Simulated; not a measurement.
# BrH3Ba2, PBE: a self-consistent calculation at fixed positions

Program: an electronic-structure code (development build), plane waves with its own PAW datasets. The cell matches entry 7222777 of the Crystallography Open Database, at 0.974 times its volume per atom.

## Input

Lengths are in Å, energies in eV and positions fractional. Keys for the starting density, mixing and convergence are left out.

```yaml
crystal:
  lattice:
    - [2.205, 3.819172, 0.0]
    - [-2.205, 3.819172, 0.0]
    - [0.0, 0.0, 7.478326]
  atoms:
    - { symbol: Br, position: [0.0, 0.0, 0.5] }
    - { symbol: H, position: [0.3333, 0.3334, 0.1455] }
    - { symbol: H, position: [0.6667, 0.6666, 0.8545] }
    - { symbol: H, position: [0.0, 0.0, 0.0] }
    - { symbol: Ba, position: [0.3333, 0.3334, 0.80057] }
    - { symbol: Ba, position: [0.6667, 0.6666, 0.19943] }
kpoints:
  mp_grid: { grid: [5, 5, 3], shift: [0.0, 0.0, 0.5] }
magnetization:
  spin_polarized: false
scf:
  occupations: { method: fermi_dirac }
  lower_state_search: "off"
hamiltonian:
  pseudopotentials: { kind: paw }
  xc: pbe
basis:
  ecutwfc: 420
```

## Result

- Free energy: -14735.7798 eV per cell, -2455.9633 eV per atom (its zero depends on the PAW datasets)
- Energy extrapolated to zero smearing: -14735.7798 eV per cell
- Valence electrons: 30
- k-points at the start of the run: 24
- Spin: not polarised

Electrons near each atom are the smooth valence density's integral over a sphere (radii in Å: Br 1.40, H 0.66, Ba 1.40). The spheres may overlap, only waves up to 11 Å⁻¹ are summed, and the values aren't ionic charges.

| Atom | Electrons |
|---|---|
| Br 1 | 6.12 |
| H 2 | 0.66 |
| H 3 | 0.66 |
| H 4 | 0.60 |
| Ba 5 | 7.37 |
| Ba 6 | 7.37 |

Long-wave Fourier components of the smooth valence density, as its integral over the cell times exp(-iG·r), in electrons:

| h k l | d, Å | Re | Im |
|---|---|---|---|
| 0 0 1 | 7.478 | 1.30 | 0.00 |
| 0 1 0 | 3.819 | -0.84 | 0.00 |
| 1 0 0 | 3.819 | -0.83 | 0.00 |
| 1 1 0 | 3.819 | -0.83 | 0.00 |
| 0 0 2 | 3.739 | -3.33 | 0.00 |
| 0 1 1 | 3.401 | 1.16 | 0.00 |
| 0 1 -1 | 3.401 | -10.3 | 0.00 |
| 1 0 1 | 3.401 | 1.17 | 0.00 |
| 1 0 -1 | 3.401 | -10.3 | 0.00 |
| 1 1 1 | 3.401 | -10.3 | 0.00 |
| 1 1 -1 | 3.401 | 1.17 | 0.00 |
| 0 1 2 | 2.672 | 6.87 | 0.00 |
| 0 1 -2 | 2.672 | 3.86 | 0.00 |
| 1 0 2 | 2.672 | 6.86 | 0.00 |

This state isn't known to be the ground state.
